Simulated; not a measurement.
# Zn2O2HgP2, r2SCAN: a self-consistent calculation at fixed positions

Program: an electronic-structure code (development build), plane waves with its own PAW datasets. The cell is a known structure type with other elements put in, at an estimated volume. It was generated, and needn't be a real material.

## Input

Lengths are in Å, energies in eV and positions fractional. Keys for the starting density, mixing and convergence are left out.

```yaml
crystal:
  lattice:
    - [2.587819, 4.482232, 0.0]
    - [-2.587819, 4.482232, 0.0]
    - [0.0, 0.0, 7.66354]
  atoms:
    - { symbol: Zn, position: [0.6667, 0.6666, 0.7] }
    - { symbol: Zn, position: [0.3333, 0.3334, 0.3] }
    - { symbol: O, position: [0.6667, 0.6666, 0.45] }
    - { symbol: O, position: [0.3333, 0.3334, 0.55] }
    - { symbol: Hg, position: [0.0, 0.0, 0.0] }
    - { symbol: P, position: [0.6667, 0.6666, 0.25] }
    - { symbol: P, position: [0.3333, 0.3334, 0.75] }
kpoints:
  mp_grid: { grid: [4, 4, 3], shift: [0.0, 0.0, 0.5] }
magnetization:
  spin_polarized: false
scf:
  occupations: { method: cold, width: 0.0298 }
  lower_state_search: "off"
hamiltonian:
  pseudopotentials: { kind: paw }
  xc: r2scan
basis:
  ecutwfc: 500
```

## Result

- Free energy: -23130.1506 eV per cell, -3304.3072 eV per atom (its zero depends on the PAW datasets)
- Energy extrapolated to zero smearing: -23130.1508 eV per cell
- Valence electrons: 66
- k-points at the start of the run: 17
- Spin: not polarised

Electrons near each atom are the smooth valence density's integral over a sphere (radii in Å: Zn 1.40, O 0.95, Hg 1.40, P 1.39). The spheres may overlap, only waves up to 11 Å⁻¹ are summed, and the values aren't ionic charges.

| Atom | Electrons |
|---|---|
| Zn 1 | 11.08 |
| Zn 2 | 11.08 |
| O 3 | 5.88 |
| O 4 | 5.88 |
| Hg 5 | 18.46 |
| P 6 | 5.30 |
| P 7 | 5.30 |

Long-wave Fourier components of the smooth valence density, as its integral over the cell times exp(-iG·r), in electrons:

| h k l | d, Å | Re | Im |
|---|---|---|---|
| 0 0 1 | 7.663 | 0.73 | 0.00 |
| 0 1 0 | 4.482 | -2.27 | 0.00 |
| 1 1 0 | 4.482 | -2.25 | 0.00 |
| 1 0 0 | 4.482 | -2.25 | 0.00 |
| 0 1 1 | 3.869 | 14.1 | 0.00 |
| 0 1 -1 | 3.869 | 31.1 | 0.00 |
| 1 1 1 | 3.869 | 31.1 | 0.00 |
| 1 1 -1 | 3.869 | 14.1 | 0.00 |
| 1 0 1 | 3.869 | 14.1 | 0.00 |
| 1 0 -1 | 3.869 | 31.1 | 0.00 |
| 0 0 2 | 3.832 | 2.66 | 0.00 |
| 0 1 2 | 2.913 | 20.8 | 0.00 |
| 0 1 -2 | 2.913 | 13.0 | 0.00 |
| 1 1 2 | 2.913 | 13.0 | 0.00 |

This state isn't known to be the ground state.
